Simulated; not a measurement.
# CoW2B2, HSE06: a self-consistent calculation at fixed positions

Program: an electronic-structure code (development build), plane waves with its own PAW datasets. The cell is strained, with displaced atoms. It was generated, and needn't be a real material.

## Input

Lengths are in Å, energies in eV and positions fractional. Keys for the starting density, mixing and convergence are left out.

```yaml
crystal:
  lattice:
    - [-0.001224, 0.002682, 3.244579]
    - [3.650725, -2.356464, 1.619]
    - [3.635175, 2.330461, -1.621726]
  atoms:
    - { symbol: Co, position: [0.001919, 0.002952, 0.992306] }
    - { symbol: W, position: [0.505964, 0.706094, 0.70395] }
    - { symbol: W, position: [0.485546, 0.301675, 0.286028] }
    - { symbol: B, position: [0.823061, 0.682464, 0.298175] }
    - { symbol: B, position: [0.201674, 0.304424, 0.702982] }
kpoints:
  mp_grid: { grid: [4, 3, 3], shift: [0, 0, 0] }
magnetization:
  spin_polarized: false
scf:
  occupations: { method: fermi_dirac, width: 0.0215 }
hamiltonian:
  pseudopotentials: { kind: paw }
  xc: hse06
basis:
  ecutwfc: 420
```

## Result

The hybrid ran on the mesh above. Its free energy and density were then corrected to a 7×5×5 mesh, by adding the change that a PBE run showed between the two meshes.

- Free energy: -26208.7907 eV per cell, -5241.7581 eV per atom (its zero depends on the PAW datasets)
- Valence electrons: 51
- k-points at the start of the run: 19
- Spin: not polarised

Electrons near each atom are the smooth valence density's integral over a sphere (radii in Å: Co 1.39, W 1.40, B 1.15). The spheres may overlap, only waves up to 11 Å⁻¹ are summed, and the values aren't ionic charges.

| Atom | Electrons |
|---|---|
| Co 1 | 17.40 |
| W 2 | 12.51 |
| W 3 | 12.53 |
| B 4 | 3.11 |
| B 5 | 3.10 |

Long-wave Fourier components of the smooth valence density, as its integral over the cell times exp(-iG·r), in electrons:

| h k l | d, Å | Re | Im |
|---|---|---|---|
| 0 1 0 | 3.956 | 7.21 | -0.19 |
| 0 0 1 | 3.930 | 8.29 | 0.54 |
| 0 1 1 | 3.643 | 2.33 | 0.45 |
| 1 0 -1 | 2.965 | 14.5 | -0.58 |
| 1 1 0 | 2.963 | 13.3 | -0.27 |
| 1 0 0 | 2.670 | 0.25 | -0.55 |
| 1 1 -1 | 2.666 | 0.02 | -0.60 |
| 0 1 -1 | 2.345 | 19.8 | -1.38 |
| 0 2 1 | 2.163 | 16.4 | -0.06 |
| 1 -1 -1 | 2.159 | 17.9 | -0.36 |
| 1 2 0 | 2.155 | 18.2 | -0.67 |
| 0 1 2 | 2.150 | 16.3 | 1.03 |
| 1 1 1 | 2.149 | 18.3 | 0.42 |
| 1 0 -2 | 2.148 | 17.7 | -1.39 |

This state isn't known to be the ground state.
